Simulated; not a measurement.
# SnI, HSE06: a self-consistent calculation at fixed positions

Program: an electronic-structure code (development build), plane waves with its own PAW datasets. The cell is a known structure type with other elements put in, then strained and with its atoms displaced. It was generated, and needn't be a real material.

## Input

Lengths are in Å, energies in eV and positions fractional. Keys for the starting density, mixing and convergence are left out.

```yaml
crystal:
  lattice:
    - [3.751682, 0.048257, -0.063876]
    - [0.048257, 3.830964, -0.011666]
    - [-0.063876, -0.011666, 3.880607]
  atoms:
    - { symbol: Sn, position: [0.998169, 0.986475, 0.980889] }
    - { symbol: I, position: [0.514192, 0.483109, 0.506014] }
kpoints:
  mp_grid: { grid: [3, 3, 3], shift: [0, 0, 0] }
magnetization:
  spin_polarized: false
scf:
  occupations: { method: fermi_dirac }
hamiltonian:
  pseudopotentials: { kind: paw }
  xc: hse06
basis:
  ecutwfc: 420
```

## Result

The hybrid ran on the mesh above. Its free energy and density were then corrected to a 5×5×5 mesh, by adding the change that a PBE run showed between the two meshes.

- Free energy: -13545.5953 eV per cell, -6772.7977 eV per atom (its zero depends on the PAW datasets)
- Valence electrons: 31
- k-points at the start of the run: 14
- Spin: not polarised

Electrons near each atom are the smooth valence density's integral over a sphere (radii in Å: Sn 1.40, I 1.40). The spheres may overlap, only waves up to 11 Å⁻¹ are summed, and the values aren't ionic charges.

| Atom | Electrons |
|---|---|
| Sn 1 | 12.03 |
| I 2 | 15.10 |

Long-wave Fourier components of the smooth valence density, as its integral over the cell times exp(-iG·r), in electrons:

| h k l | d, Å | Re | Im |
|---|---|---|---|
| 0 0 1 | 3.879 | -2.46 | 1.62 |
| 0 1 0 | 3.830 | -2.37 | -0.46 |
| 1 0 0 | 3.749 | -2.34 | 1.17 |
| 1 0 -1 | 2.742 | 16.7 | -1.29 |
| 0 1 -1 | 2.733 | 16.6 | 1.08 |
| 0 1 1 | 2.718 | 16.5 | 2.13 |
| 1 1 0 | 2.714 | 16.5 | 0.86 |
| 1 0 1 | 2.652 | 16.1 | -0.20 |
| 1 -1 0 | 2.646 | 16.0 | -2.27 |
| 1 1 -1 | 2.253 | -1.40 | -0.56 |
| 1 -1 -1 | 2.206 | -1.39 | 0.00 |
| 1 1 1 | 2.195 | -1.50 | 1.42 |
| 1 -1 1 | 2.166 | -1.15 | 1.91 |
| 0 0 2 | 1.940 | 11.0 | 0.73 |

This state isn't known to be the ground state.
